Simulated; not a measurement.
# CoGe, a composed functional: a self-consistent calculation at fixed positions

Program: an electronic-structure code (development build), plane waves with its own PAW datasets. The cell is a known structure type with other elements put in, at an estimated volume. It was generated, and needn't be a real material.

## Input

Lengths are in Å, energies in eV and positions fractional. Keys for the starting density, mixing and convergence are left out.

```yaml
crystal:
  lattice:
    - [3.031194, 0.0, 0.0]
    - [0.0, 3.031194, 0.0]
    - [0.0, 0.0, 3.031194]
  atoms:
    - { symbol: Co, position: [0.0, 0.0, 0.0], spin: 3.0 }
    - { symbol: Ge, position: [0.5, 0.5, 0.5] }
kpoints:
  mp_grid: { grid: [6, 6, 6], shift: [0, 0, 0] }
magnetization:
  spin_polarized: true
scf:
  occupations: { method: methfessel_paxton, width: 0.279 }
hamiltonian:
  pseudopotentials: { kind: paw }
  xc: { preset: r2scan0, exx: 0.382 }
basis:
  ecutwfc: 500
```

## Result

- Free energy: -9428.6538 eV per cell, -4714.3269 eV per atom (its zero depends on the PAW datasets)
- Energy extrapolated to zero smearing: -9428.6544 eV per cell
- Valence electrons: 31
- k-points at the start of the run: 20
- Spin: collinear
- Total spin moment of the cell: about 2.0 μB

Electrons near each atom are the smooth valence density's integral over a sphere (radii in Å: Co 1.39, Ge 1.40). The spheres may overlap, only waves up to 11 Å⁻¹ are summed, and the values aren't ionic charges. The spin moments are the program's own, from other spheres that don't overlap.

| Atom | Electrons | Spin moment, μB |
|---|---|---|
| Co 1 | 16.63 | 1.99 |
| Ge 2 | 13.14 | -0.01 |

Long-wave Fourier components of the smooth valence density, as its integral over the cell times exp(-iG·r), in electrons:

| h k l | d, Å | Re | Im |
|---|---|---|---|
| 0 0 1 | 3.031 | 2.93 | 0.00 |
| 0 1 0 | 3.031 | 2.96 | 0.00 |
| 1 0 0 | 3.031 | 2.96 | 0.00 |
| 0 1 1 | 2.143 | 17.9 | 0.00 |
| 0 1 -1 | 2.143 | 17.9 | 0.00 |
| 1 0 1 | 2.143 | 17.9 | 0.00 |
| 1 0 -1 | 2.143 | 17.9 | 0.00 |
| 1 1 0 | 2.143 | 17.9 | 0.00 |
| 1 -1 0 | 2.143 | 17.9 | 0.00 |
| 1 1 1 | 1.750 | 2.05 | 0.00 |
| 1 1 -1 | 1.750 | 2.04 | 0.00 |
| 1 -1 1 | 1.750 | 2.04 | 0.00 |
| 1 -1 -1 | 1.750 | 2.04 | 0.00 |
| 0 0 2 | 1.516 | 12.9 | 0.00 |

This state isn't known to be the ground state.
